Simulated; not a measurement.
# Cd6As4Rb2, RPBE with spin-orbit coupling: a self-consistent calculation at fixed positions

Program: an electronic-structure code (development build), plane waves with its own PAW datasets. The cell is a known structure type with other elements put in, at an estimated volume. It was generated, and needn't be a real material.

## Input

Lengths are in Å, energies in eV and positions fractional. Keys for the starting density, mixing and convergence are left out.

```yaml
crystal:
  lattice:
    - [0.0, 4.548628, 0.0]
    - [8.643083, -2.274314, 0.0]
    - [3.533822, 0.0, -8.309024]
  atoms:
    - { symbol: Cd, position: [0.6925, 0.385, 0.542] }
    - { symbol: Cd, position: [0.3075, 0.615, 0.458] }
    - { symbol: As, position: [0.5204, 0.0408, 0.7735] }
    - { symbol: As, position: [0.4796, 0.9592, 0.2265] }
    - { symbol: As, position: [0.2018, 0.4036, 0.2991] }
    - { symbol: As, position: [0.7982, 0.5964, 0.7009] }
    - { symbol: Cd, position: [0.0622, 0.1244, 0.5922] }
    - { symbol: Cd, position: [0.9378, 0.8756, 0.4078] }
    - { symbol: Rb, position: [0.1347, 0.2694, 0.9535] }
    - { symbol: Rb, position: [0.8653, 0.7306, 0.0465] }
    - { symbol: Cd, position: [0.5878, 0.1756, 0.3745] }
    - { symbol: Cd, position: [0.4122, 0.8244, 0.6255] }
kpoints:
  mp_grid: { grid: [4, 3, 2], shift: [0.0, 0.5, 0.5] }
magnetization:
  noncollinear: true
  spin_orbit: true
scf:
  occupations: { method: fermi_dirac, width: 0.0334 }
hamiltonian:
  pseudopotentials: { kind: paw_fr }
  xc: rpbe
basis:
  ecutwfc: 420
```

## Result

- Free energy: -75591.1203 eV per cell, -6299.2600 eV per atom (its zero depends on the PAW datasets)
- Energy extrapolated to zero smearing: -75591.1091 eV per cell
- Valence electrons: 198
- k-points at the start of the run: 12
- Spin: spinor wavefunctions, with every site's spin moment under 0.01 μB

Electrons near each atom are the smooth valence density's integral over a sphere (radii in Å: Cd 1.40, As 1.40, Rb 1.40). The spheres may overlap, only waves up to 11 Å⁻¹ are summed, and the values aren't ionic charges.

| Atom | Electrons |
|---|---|
| Cd 1 | 18.77 |
| Cd 2 | 18.77 |
| As 3 | 13.98 |
| As 4 | 13.98 |
| As 5 | 13.94 |
| As 6 | 13.94 |
| Cd 7 | 18.81 |
| Cd 8 | 18.81 |
| Rb 9 | 7.47 |
| Rb 10 | 7.47 |
| Cd 11 | 18.78 |
| Cd 12 | 18.78 |

Long-wave Fourier components of the smooth valence density, as its integral over the cell times exp(-iG·r), in electrons:

| h k l | d, Å | Re | Im |
|---|---|---|---|
| 0 0 1 | 8.309 | -83.7 | 0.00 |
| 0 1 0 | 7.954 | 17.6 | 0.00 |
| 0 1 1 | 7.362 | -4.33 | 0.00 |
| 0 1 -1 | 4.872 | 8.50 | 0.00 |
| 0 1 2 | 4.470 | -5.68 | 0.00 |
| 1 0 0 | 4.373 | -18.2 | 0.00 |
| 1 -1 0 | 4.373 | -18.2 | 0.00 |
| 0 2 1 | 4.302 | 22.6 | 0.00 |
| 0 0 2 | 4.154 | 7.03 | 0.00 |
| 1 0 1 | 4.054 | -4.74 | 0.00 |
| 1 -1 -1 | 4.054 | -4.76 | 0.00 |
| 0 2 0 | 3.977 | 3.70 | 0.00 |
| 1 0 -1 | 3.709 | 17.4 | 0.00 |
| 1 -1 1 | 3.709 | 17.4 | 0.00 |

This state isn't known to be the ground state.
